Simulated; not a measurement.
# K2S2Rb2, a composed functional: a self-consistent calculation at fixed positions

Program: an electronic-structure code (development build), plane waves with its own PAW datasets. The cell is a known structure type with other elements put in, at an estimated volume, with no exact symmetry. It was generated, and needn't be a real material.

## Input

Lengths are in Å, energies in eV and positions fractional. Keys for the starting density, mixing and convergence are left out.

```yaml
crystal:
  lattice:
    - [4.7460813, 0.01129806, -0.00186061]
    - [0.01129806, 4.82983864, -0.00160875]
    - [-0.00305124, -0.0026391, 8.07066502]
  atoms:
    - { symbol: K, position: [0.958615, 0.024516, 0.001122] }
    - { symbol: K, position: [0.52268, 0.538789, 0.038799] }
    - { symbol: S, position: [0.00088, 0.443726, 0.195313] }
    - { symbol: S, position: [0.556878, 0.949931, 0.826718] }
    - { symbol: Rb, position: [0.987201, 0.588339, 0.663931] }
    - { symbol: Rb, position: [0.542835, 0.044632, 0.352007] }
kpoints:
  mp_grid: { grid: [4, 4, 3], shift: [0.0, 0.0, 0.0] }
magnetization:
  spin_polarized: false
scf:
  occupations: { method: methfessel_paxton, width: 0.0121 }
  lower_state_search: "off"
hamiltonian:
  pseudopotentials: { kind: paw }
  xc: { exchange: r2scan, correlation: pbe }
basis:
  ecutwfc: 500
```

## Result

- Free energy: -11456.8676 eV per cell, -1909.4779 eV per atom (its zero depends on the PAW datasets)
- Energy extrapolated to zero smearing: -11456.8676 eV per cell
- Valence electrons: 48
- k-points at the start of the run: 26
- Spin: not polarised

Electrons near each atom are the smooth valence density's integral over a sphere (radii in Å: K 1.40, S 1.32, Rb 1.40). The spheres may overlap, only waves up to 11 Å⁻¹ are summed, and the values aren't ionic charges.

| Atom | Electrons |
|---|---|
| K 1 | 8.15 |
| K 2 | 8.06 |
| S 3 | 5.44 |
| S 4 | 5.46 |
| Rb 5 | 7.49 |
| Rb 6 | 7.48 |

Long-wave Fourier components of the smooth valence density, as the integral over the cell of the density times exp(-iG·r), in electrons:

| h k l | d, Å | Re | Im |
|---|---|---|---|
| 0 0 1 | 8.071 | 11.8 | -1.87 |
| 0 1 0 | 4.830 | 0.88 | 2.03 |
| 1 0 0 | 4.746 | 0.36 | 6.48 |
| 0 1 -1 | 4.146 | 6.14 | -0.23 |
| 0 1 1 | 4.143 | -6.01 | 0.29 |
| 1 0 -1 | 4.093 | 0.26 | -1.15 |
| 1 0 1 | 4.090 | -0.30 | 5.20 |
| 0 0 2 | 4.035 | 1.89 | -1.84 |
| 1 1 0 | 3.393 | -4.10 | 2.20 |
| 1 -1 0 | 3.377 | -3.67 | 3.12 |
| 1 1 -1 | 3.129 | 13.4 | -2.49 |
| 1 1 1 | 3.127 | 10.6 | -5.63 |
| 1 -1 -1 | 3.115 | 10.8 | 5.42 |
| 1 -1 1 | 3.115 | 14.1 | 4.85 |

This state isn't known to be the ground state.
